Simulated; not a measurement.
# O9Nd6, r2SCAN: a self-consistent calculation at fixed positions

Program: an electronic-structure code (development build), plane waves with its own PAW datasets. The cell is a known structure type with other elements put in, at an estimated volume. It was generated, and needn't be a real material.

## Input

Lengths are in Å, energies in eV and positions fractional. Keys for the starting density, mixing and convergence are left out.

```yaml
crystal:
  lattice:
    - [0.0, 3.60844, 0.0]
    - [7.061841, -1.80422, 0.0]
    - [1.527725, 0.0, -8.676582]
  atoms:
    - { symbol: O, position: [0.1289, 0.2578, 0.7136] }
    - { symbol: O, position: [0.8711, 0.7422, 0.2864] }
    - { symbol: O, position: [0.5, 0.0, 0.0] }
    - { symbol: Nd, position: [0.96627, 0.93254, 0.81206], spin: 3.0 }
    - { symbol: Nd, position: [0.03373, 0.06746, 0.18794], spin: 3.0 }
    - { symbol: O, position: [0.825, 0.65, 0.9735] }
    - { symbol: O, position: [0.175, 0.35, 0.0265] }
    - { symbol: Nd, position: [0.63463, 0.26926, 0.50997], spin: 3.0 }
    - { symbol: Nd, position: [0.36537, 0.73074, 0.49003], spin: 3.0 }
    - { symbol: O, position: [0.7984, 0.5968, 0.6262] }
    - { symbol: O, position: [0.2016, 0.4032, 0.3738] }
    - { symbol: Nd, position: [0.68996, 0.37992, 0.86218], spin: 3.0 }
    - { symbol: Nd, position: [0.31004, 0.62008, 0.13782], spin: 3.0 }
    - { symbol: O, position: [0.4741, 0.9482, 0.6562] }
    - { symbol: O, position: [0.5259, 0.0518, 0.3438] }
kpoints:
  mp_grid: { grid: [5, 3, 2], shift: [0.0, 0.0, 0.0] }
magnetization:
  spin_polarized: true
scf:
  occupations: { method: fermi_dirac, width: 0.0999 }
hamiltonian:
  pseudopotentials: { kind: paw }
  xc: r2scan
basis:
  ecutwfc: 500
```

## Result

- Free energy: -49219.9855 eV per cell, -3281.3324 eV per atom (its zero depends on the PAW datasets)
- Energy extrapolated to zero smearing: -49219.9850 eV per cell
- Valence electrons: 138
- k-points at the start of the run: 16
- Spin: collinear
- Total spin moment of the cell: about 18.0 μB

Electrons near each atom are the smooth valence density's integral over a sphere (radii in Å: O 0.95, Nd 1.40). The spheres may overlap, only waves up to 11 Å⁻¹ are summed, and the values aren't ionic charges. The spin moments are the program's own, from other spheres that don't overlap.

| Atom | Electrons | Spin moment, μB |
|---|---|---|
| O 1 | 5.73 | -0.04 |
| O 2 | 5.73 | -0.04 |
| O 3 | 5.66 | -0.04 |
| Nd 4 | 11.69 | 2.87 |
| Nd 5 | 11.69 | 2.87 |
| O 6 | 5.80 | -0.03 |
| O 7 | 5.80 | -0.03 |
| Nd 8 | 11.62 | 2.87 |
| Nd 9 | 11.62 | 2.87 |
| O 10 | 5.73 | -0.03 |
| O 11 | 5.73 | -0.03 |
| Nd 12 | 11.64 | 2.88 |
| Nd 13 | 11.64 | 2.88 |
| O 14 | 5.78 | -0.03 |
| O 15 | 5.78 | -0.03 |

Long-wave Fourier components of the smooth valence density, as the integral over the cell of the density times exp(-iG·r), in electrons:

| h k l | d, Å | Re | Im |
|---|---|---|---|
| 0 0 1 | 8.677 | 0.76 | 0.00 |
| 0 1 0 | 6.955 | 1.36 | 0.00 |
| 0 1 1 | 5.954 | 6.19 | 0.00 |
| 0 1 -1 | 5.019 | -6.30 | 0.00 |
| 0 0 2 | 4.338 | 3.83 | 0.00 |
| 0 1 2 | 4.006 | -9.02 | 0.00 |
| 1 0 0 | 3.493 | -1.25 | 0.00 |
| 1 -1 0 | 3.493 | -1.25 | 0.00 |
| 0 2 0 | 3.477 | -0.47 | 0.00 |
| 0 2 1 | 3.440 | -3.64 | 0.00 |
| 0 1 -2 | 3.424 | -19.2 | 0.00 |
| 1 0 1 | 3.290 | -0.87 | 0.00 |
| 1 -1 -1 | 3.290 | -0.88 | 0.00 |
| 1 0 -1 | 3.192 | 26.0 | 0.00 |

This state isn't known to be the ground state. An open f shell has many self-consistent states, and a run often ends in a higher one.
